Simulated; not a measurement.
# TiO2H2, a composed functional: a self-consistent calculation at fixed positions

Program: an electronic-structure code (development build), plane waves with its own PAW datasets. The cell is a known structure type with other elements put in, at an estimated volume. It was generated, and needn't be a real material.

## Input

Lengths are in Å, energies in eV and positions fractional. Keys for the starting density, mixing and convergence are left out.

```yaml
crystal:
  lattice:
    - [3.224612, 0.0, 0.0]
    - [-1.612306, 2.792598, 0.0]
    - [0.0, 0.0, 4.750084]
  atoms:
    - { symbol: Ti, position: [0.0, 0.0, 0.0], spin: 1.0 }
    - { symbol: O, position: [0.3333, 0.6667, 0.2153], spin: 0.0 }
    - { symbol: O, position: [0.6667, 0.3333, 0.7847], spin: 0.0 }
    - { symbol: H, position: [0.3333, 0.6667, 0.4537], spin: 0.0 }
    - { symbol: H, position: [0.6667, 0.3333, 0.5463], spin: 0.0 }
kpoints:
  mp_grid: { grid: [4, 4, 2], shift: [0, 0, 0] }
magnetization:
  spin_polarized: true
scf:
  occupations: { method: gaussian, width: 0.0414 }
hamiltonian:
  pseudopotentials: { kind: paw }
  xc: { preset: r2scan0, exx: 0.149 }
basis:
  ecutwfc: 500
```

## Result

The hybrid ran on the mesh above. Its free energy and density were then corrected to a 6×6×4 mesh, by adding the change that an r2SCAN run showed between the two meshes.

- Free energy: -3673.9227 eV per cell, -734.7845 eV per atom (its zero depends on the PAW datasets)
- Valence electrons: 26
- Spin: collinear
- Total spin moment of the cell: about 2.0 μB

Electrons near each atom are the smooth valence density's integral over a sphere (radii in Å: Ti 1.40, O 0.95, H 0.66). The spheres may overlap, only waves up to 11 Å⁻¹ are summed, and the values aren't ionic charges. The spin moments are the program's own, from other spheres that don't overlap.

| Atom | Electrons | Spin moment, μB |
|---|---|---|
| Ti 1 | 11.26 | 1.28 |
| O 2 | 5.82 | 0.00 |
| O 3 | 5.82 | 0.00 |
| H 4 | 0.73 | 0.02 |
| H 5 | 0.73 | 0.02 |

Long-wave Fourier components of the smooth valence density, as its integral over the cell times exp(-iG·r), in electrons:

| h k l | d, Å | Re | Im |
|---|---|---|---|
| 0 0 1 | 4.750 | 10.5 | 0.00 |
| 1 0 0 | 2.793 | 2.30 | 0.00 |
| 0 1 0 | 2.793 | 2.25 | 0.00 |
| 1 -1 0 | 2.793 | 2.25 | 0.00 |
| 0 1 1 | 2.407 | 12.3 | 0.00 |
| 0 1 -1 | 2.407 | -1.00 | 0.00 |
| 1 0 1 | 2.407 | -0.89 | 0.00 |
| 1 0 -1 | 2.407 | 12.3 | 0.00 |
| 1 -1 1 | 2.407 | 12.3 | 0.00 |
| 1 -1 -1 | 2.407 | -0.99 | 0.00 |
| 0 0 2 | 2.375 | -0.28 | 0.00 |
| 0 1 2 | 1.809 | 8.08 | 0.00 |
| 0 1 -2 | 1.809 | 4.71 | 0.00 |
| 1 0 2 | 1.809 | 4.88 | 0.00 |

This state isn't known to be the ground state. A hybrid can settle in a wrong state on a partly filled d or f shell, so these values are doubtful.
